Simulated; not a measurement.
# Mg2H4YRh3Si, a composed functional: a self-consistent calculation at fixed positions

Program: an electronic-structure code (development build), plane waves with its own PAW datasets. The cell is a stack of two films. It was generated, and needn't be a real material.

## Input

Lengths are in Å, energies in eV and positions fractional. Keys for the starting density, mixing and convergence are left out.

```yaml
crystal:
  lattice:
    - [4.492716, 0.00864, -0.018286]
    - [-0.00864, -4.539525, -0.024214]
    - [-0.032941, 0.043621, 8.129641]
  atoms:
    - { symbol: Mg, position: [0.961846, 0.469529, 0.289746] }
    - { symbol: Mg, position: [0.463337, 0.966861, 0.083455] }
    - { symbol: H, position: [0.276165, 0.753882, 0.289286] }
    - { symbol: H, position: [0.779355, 0.617858, 0.096725] }
    - { symbol: H, position: [0.668237, 0.133767, 0.305038] }
    - { symbol: H, position: [0.176179, 0.294995, 0.103766] }
    - { symbol: "Y", position: [0.384612, 0.916226, 0.563111] }
    - { symbol: Rh, position: [0.829163, 0.911138, 0.817943] }
    - { symbol: Rh, position: [0.339602, 0.381121, 0.80509] }
    - { symbol: Rh, position: [0.81791, 0.384081, 0.546706] }
    - { symbol: Si, position: [0.860691, 0.382846, 0.824191] }
kpoints:
  mp_grid: { grid: [4, 4, 3], shift: [0.5, 0.0, 0.0] }
magnetization:
  spin_polarized: false
scf:
  occupations: { method: gaussian, width: 0.0402 }
  lower_state_search: "off"
hamiltonian:
  pseudopotentials: { kind: paw }
  xc: { exchange: { rpw86: 0.35, pbe: 0.65 }, correlation: pbesol }
basis:
  ecutwfc: 420
```

## Result

- Free energy: -27715.1771 eV per cell, -2519.5616 eV per atom (its zero depends on the PAW datasets)
- Energy extrapolated to zero smearing: -27715.1771 eV per cell
- Valence electrons: 90
- k-points at the start of the run: 24
- Spin: not polarised

Electrons near each atom are the smooth valence density's integral over a sphere (radii in Å: Mg 1.40, H 0.66, Y 1.40, Rh 1.40, Si 1.40). The spheres may overlap, only waves up to 11 Å⁻¹ are summed, and the values aren't ionic charges.

| Atom | Electrons |
|---|---|
| Mg 1 | 9.32 |
| Mg 2 | 8.81 |
| H 3 | 0.67 |
| H 4 | 0.63 |
| H 5 | 0.61 |
| H 6 | 0.64 |
| Y 7 | 8.79 |
| Rh 8 | 16.40 |
| Rh 9 | 16.39 |
| Rh 10 | 16.38 |
| Si 11 | 4.44 |

Long-wave Fourier components of the smooth valence density, as its integral over the cell times exp(-iG·r), in electrons:

| h k l | d, Å | Re | Im |
|---|---|---|---|
| 0 0 1 | 8.129 | -3.90 | 24.1 |
| 0 1 0 | 4.539 | -4.29 | -8.90 |
| 1 0 0 | 4.493 | 0.77 | 9.75 |
| 0 0 2 | 4.064 | -8.13 | 3.77 |
| 0 1 -1 | 3.982 | 8.46 | 2.97 |
| 1 0 -1 | 3.946 | -5.40 | -3.84 |
| 0 1 1 | 3.945 | 16.1 | 9.00 |
| 1 0 1 | 3.919 | -9.87 | -11.1 |
| 1 -1 0 | 3.199 | -11.3 | 2.37 |
| 1 1 0 | 3.187 | -14.7 | -1.11 |
| 0 1 -2 | 3.044 | 5.43 | 5.68 |
| 1 0 -2 | 3.026 | -6.12 | -5.57 |
| 0 1 2 | 3.012 | 6.38 | -5.99 |
| 1 0 2 | 3.002 | -8.52 | 13.7 |

This state isn't known to be the ground state.
